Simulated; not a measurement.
# PtF2, PBE: a self-consistent calculation at fixed positions

Program: an electronic-structure code (development build), plane waves with its own PAW datasets. The system is an isolated atom, molecule or cluster in a periodic box.

## Input

Lengths are in Å, energies in eV and positions fractional. Keys for the starting density, mixing and convergence are left out.

```yaml
crystal:
  lattice:
    - [14.207503, 0.0, 0.0]
    - [0.0, 14.207503, 0.0]
    - [0.0, 0.0, 14.207503]
  atoms:
    - { symbol: Pt, position: [0.5, 0.5, 0.5] }
    - { symbol: F, position: [0.439968349, 0.593587771, 0.420814529] }
    - { symbol: F, position: [0.609995611, 0.505585773, 0.419182512] }
kpoints:
  mp_grid: { grid: [1, 1, 1], shift: [0.0, 0.0, 0.0] }
magnetization:
  spin_polarized: false
scf:
  occupations: { method: fermi_dirac }
  lower_state_search: "off"
hamiltonian:
  pseudopotentials: { kind: paw }
  xc: pbe
basis:
  ecutwfc: 420
```

## Result

- Free energy: -14133.8359 eV per cell, -4711.2786 eV per atom (its zero depends on the PAW datasets)
- Energy extrapolated to zero smearing: -14133.8208 eV per cell
- Valence electrons: 32
- k-points at the start of the run: 1
- Spin: not polarised

Electrons near each atom are the smooth valence density's integral over a sphere (radii in Å: Pt 1.40, F 0.96). The spheres may overlap, only waves up to 11 Å⁻¹ are summed, and the values aren't ionic charges.

| Atom | Electrons |
|---|---|
| Pt 1 | 16.77 |
| F 2 | 6.60 |
| F 3 | 6.60 |

Long-wave Fourier components of the smooth valence density, as its integral over the cell times exp(-iG·r), in electrons:

| h k l | d, Å | Re | Im |
|---|---|---|---|
| 0 0 1 | 14.207 | -29.6 | -6.93 |
| 0 1 0 | 14.207 | -30.2 | 4.24 |
| 1 0 0 | 14.207 | -29.2 | 1.94 |
| 0 1 1 | 10.046 | 29.9 | 2.59 |
| 0 1 -1 | 10.046 | 26.0 | -9.94 |
| 1 0 1 | 10.046 | 28.1 | 4.15 |
| 1 0 -1 | 10.046 | 26.3 | -7.46 |
| 1 1 0 | 10.046 | 28.8 | -6.19 |
| 1 -1 0 | 10.046 | 26.3 | 1.51 |
| 1 1 1 | 8.203 | -29.6 | -0.46 |
| 1 1 -1 | 8.203 | -23.9 | 11.2 |
| 1 -1 1 | 8.203 | -23.9 | -5.92 |
| 1 -1 -1 | 8.203 | -25.2 | 3.27 |
| 0 0 2 | 7.104 | 23.3 | 11.7 |

This state isn't known to be the ground state.
